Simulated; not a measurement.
# Tm2Cd4, r2SCAN: a self-consistent calculation at fixed positions

Program: an electronic-structure code (development build), plane waves with its own PAW datasets. The cell matches entry 1524584 of the Crystallography Open Database, at 0.980 times its volume per atom.

## Input

Lengths are in Å, energies in eV and positions fractional. Keys for the starting density, mixing and convergence are left out.

```yaml
crystal:
  lattice:
    - [2.42389282, 4.19830157, 0.0]
    - [-2.42389282, 4.19830157, 3.39046975]
    - [4.84778564, 0.0, 3.39046975]
  atoms:
    - { symbol: Tm, position: [0.0, 0.0, 0.0], spin: 2.0 }
    - { symbol: Tm, position: [0.5, 0.5, 0.5], spin: 2.0 }
    - { symbol: Cd, position: [0.29, 0.3767, 0.0433] }
    - { symbol: Cd, position: [0.79, 0.8767, 0.5433] }
    - { symbol: Cd, position: [0.21, 0.1233, 0.4567] }
    - { symbol: Cd, position: [0.71, 0.6233, 0.9567] }
kpoints:
  mp_grid: { grid: [5, 4, 4], shift: [0.0, 0.0, 0.0] }
magnetization:
  spin_polarized: true
scf:
  occupations: { method: methfessel_paxton, width: 0.1802 }
hamiltonian:
  pseudopotentials: { kind: paw }
  xc: r2scan
basis:
  ecutwfc: 500
```

## Result

- Free energy: -58920.1947 eV per cell, -9820.0324 eV per atom (its zero depends on the PAW datasets)
- Energy extrapolated to zero smearing: -58920.1845 eV per cell
- Valence electrons: 126
- k-points at the start of the run: 42
- Spin: collinear
- Total spin moment of the cell: about 3.3 μB

Electrons near each atom are the smooth valence density's integral over a sphere (radii in Å: Tm 1.40, Cd 1.40). The spheres may overlap, only waves up to 11 Å⁻¹ are summed, and the values aren't ionic charges. The spin moments are the program's own, from other spheres that don't overlap.

| Atom | Electrons | Spin moment, μB |
|---|---|---|
| Tm 1 | 20.78 | 1.55 |
| Tm 2 | 20.78 | 1.55 |
| Cd 3 | 18.89 | 0.01 |
| Cd 4 | 18.89 | 0.01 |
| Cd 5 | 18.89 | 0.01 |
| Cd 6 | 18.89 | 0.01 |

Long-wave Fourier components of the smooth valence density, as the integral over the cell of the density times exp(-iG·r), in electrons:

| h k l | d, Å | Re | Im |
|---|---|---|---|
| 0 1 -1 | 4.198 | 4.48 | 0.00 |
| 1 1 0 | 4.198 | 4.54 | 0.00 |
| 1 0 1 | 4.198 | 4.54 | 0.00 |
| 0 1 1 | 3.390 | -17.6 | 0.00 |
| 0 0 2 | 2.638 | 70.8 | 0.00 |
| 0 2 0 | 2.638 | 30.0 | 0.00 |
| 1 0 -1 | 2.638 | 30.0 | 0.00 |
| 1 -1 0 | 2.638 | 70.8 | 0.00 |
| 1 2 1 | 2.638 | 70.8 | 0.00 |
| 1 1 2 | 2.638 | 30.0 | 0.00 |
| 1 2 -1 | 2.424 | 72.5 | 0.00 |
| 1 -1 2 | 2.424 | 72.5 | 0.00 |
| 2 1 1 | 2.424 | 72.5 | 0.00 |
| 0 2 -2 | 2.099 | 4.89 | 0.00 |

A later search on this cell and these settings reached a state 1.3 meV per atom lower, so the state above isn't the ground state. An open f shell has many self-consistent states, and a run often ends in a higher one.
